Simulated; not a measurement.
# Re2Ag2O8, r2SCAN: a self-consistent calculation at fixed positions

Program: an electronic-structure code (development build), plane waves with its own PAW datasets. The cell matches entry 2008824 of the Crystallography Open Database, at 1.039 times its volume per atom.

## Input

Lengths are in Å, energies in eV and positions fractional. Keys for the starting density, mixing and convergence are left out.

```yaml
crystal:
  lattice:
    - [0.0, 5.440844, 0.0]
    - [5.440844, 0.0, 0.0]
    - [2.720422, 2.720422, -5.971723]
  atoms:
    - { symbol: Re, position: [0.375, 0.125, 0.75] }
    - { symbol: Re, position: [0.625, 0.875, 0.25] }
    - { symbol: Ag, position: [0.125, 0.375, 0.25] }
    - { symbol: Ag, position: [0.875, 0.625, 0.75] }
    - { symbol: O, position: [0.42408, 0.27248, 0.91624] }
    - { symbol: O, position: [0.77248, 0.65968, 0.41624] }
    - { symbol: O, position: [0.15968, 0.81128, 0.91624] }
    - { symbol: O, position: [0.31128, 0.92408, 0.41624] }
    - { symbol: O, position: [0.57592, 0.72752, 0.08376] }
    - { symbol: O, position: [0.22752, 0.34032, 0.58376] }
    - { symbol: O, position: [0.84032, 0.18872, 0.08376] }
    - { symbol: O, position: [0.68872, 0.07592, 0.58376] }
kpoints:
  mp_grid: { grid: [4, 4, 3], shift: [0.5, 0.5, 0.5] }
magnetization:
  spin_polarized: false
scf:
  occupations: { method: cold, width: 0.2938 }
  lower_state_search: "off"
hamiltonian:
  pseudopotentials: { kind: paw }
  xc: r2scan
basis:
  ecutwfc: 500
```

## Result

- Free energy: -41514.2149 eV per cell, -3459.5179 eV per atom (its zero depends on the PAW datasets)
- Energy extrapolated to zero smearing: -41514.2149 eV per cell
- Valence electrons: 116
- k-points at the start of the run: 24
- Spin: not polarised

Electrons near each atom are the smooth valence density's integral over a sphere (radii in Å: Re 1.40, Ag 1.40, O 0.95). The spheres may overlap, only waves up to 11 Å⁻¹ are summed, and the values aren't ionic charges.

| Atom | Electrons |
|---|---|
| Re 1 | 15.35 |
| Re 2 | 15.35 |
| Ag 3 | 17.73 |
| Ag 4 | 17.73 |
| O 5 | 5.73 |
| O 6 | 5.73 |
| O 7 | 5.73 |
| O 8 | 5.73 |
| O 9 | 5.73 |
| O 10 | 5.73 |
| O 11 | 5.73 |
| O 12 | 5.73 |

Long-wave Fourier components of the smooth valence density, as its integral over the cell times exp(-iG·r), in electrons:

| h k l | d, Å | Re | Im |
|---|---|---|---|
| 0 1 0 | 4.951 | -0.33 | 0.00 |
| 0 1 1 | 4.951 | -0.33 | 0.00 |
| 1 0 0 | 4.951 | 0.33 | 0.00 |
| 1 0 1 | 4.951 | -0.33 | 0.00 |
| 1 1 0 | 3.234 | -45.2 | 0.00 |
| 1 1 2 | 3.234 | 45.2 | 0.00 |
| 1 -1 1 | 3.234 | 45.2 | 0.00 |
| 1 -1 -1 | 3.234 | -45.2 | 0.00 |
| 0 1 2 | 3.213 | -0.52 | 0.00 |
| 0 1 -1 | 3.213 | -0.52 | 0.00 |
| 1 0 2 | 3.213 | 0.52 | 0.00 |
| 1 0 -1 | 3.213 | -0.52 | 0.00 |
| 0 0 2 | 2.986 | -23.6 | 0.00 |
| 0 2 1 | 2.720 | 20.4 | 0.00 |

This state isn't known to be the ground state.
